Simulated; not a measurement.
# SnBe2, r2SCAN: a self-consistent calculation at fixed positions

Program: an electronic-structure code (development build), plane waves with its own PAW datasets. The cell is a known structure type with other elements put in, at an estimated volume. It was generated, and needn't be a real material.

## Input

Lengths are in Å, energies in eV and positions fractional. Keys for the starting density, mixing and convergence are left out.

```yaml
crystal:
  lattice:
    - [3.408246, 0.0, 0.0]
    - [-1.704123, 2.951628, 0.0]
    - [0.0, 0.0, 5.343301]
  atoms:
    - { symbol: Sn, position: [0.0, 0.0, 0.0] }
    - { symbol: Be, position: [0.33333, 0.66667, 0.265] }
    - { symbol: Be, position: [0.66667, 0.33333, 0.735] }
kpoints:
  mp_grid: { grid: [6, 6, 4], shift: [0.0, 0.0, 0.0] }
magnetization:
  spin_polarized: false
scf:
  occupations: { method: fermi_dirac }
  lower_state_search: "off"
hamiltonian:
  pseudopotentials: { kind: paw }
  xc: r2scan
basis:
  ecutwfc: 500
```

## Result

- Free energy: -6221.6013 eV per cell, -2073.8671 eV per atom (its zero depends on the PAW datasets)
- Energy extrapolated to zero smearing: -6221.5748 eV per cell
- Valence electrons: 18
- k-points at the start of the run: 24
- Spin: not polarised

Electrons near each atom are the smooth valence density's integral over a sphere (radii in Å: Sn 1.40, Be 1.31). The spheres may overlap, only waves up to 11 Å⁻¹ are summed, and the values aren't ionic charges.

| Atom | Electrons |
|---|---|
| Sn 1 | 12.58 |
| Be 2 | 1.63 |
| Be 3 | 1.63 |

Long-wave Fourier components of the smooth valence density, as its integral over the cell times exp(-iG·r), in electrons:

| h k l | d, Å | Re | Im |
|---|---|---|---|
| 0 0 1 | 5.343 | 11.3 | 0.00 |
| 0 1 0 | 2.952 | 7.62 | 0.00 |
| 1 0 0 | 2.952 | 7.62 | 0.00 |
| 1 -1 0 | 2.952 | 7.62 | 0.00 |
| 0 0 2 | 2.672 | 6.67 | 0.00 |
| 0 1 1 | 2.584 | 7.45 | 0.00 |
| 0 1 -1 | 2.584 | 6.58 | 0.00 |
| 1 0 1 | 2.584 | 6.58 | 0.00 |
| 1 0 -1 | 2.584 | 7.45 | 0.00 |
| 1 -1 1 | 2.584 | 7.45 | 0.00 |
| 1 -1 -1 | 2.584 | 6.58 | 0.00 |
| 0 1 2 | 1.981 | 5.28 | 0.00 |
| 0 1 -2 | 1.981 | 4.96 | 0.00 |
| 1 0 2 | 1.981 | 4.96 | 0.00 |

This state isn't known to be the ground state.
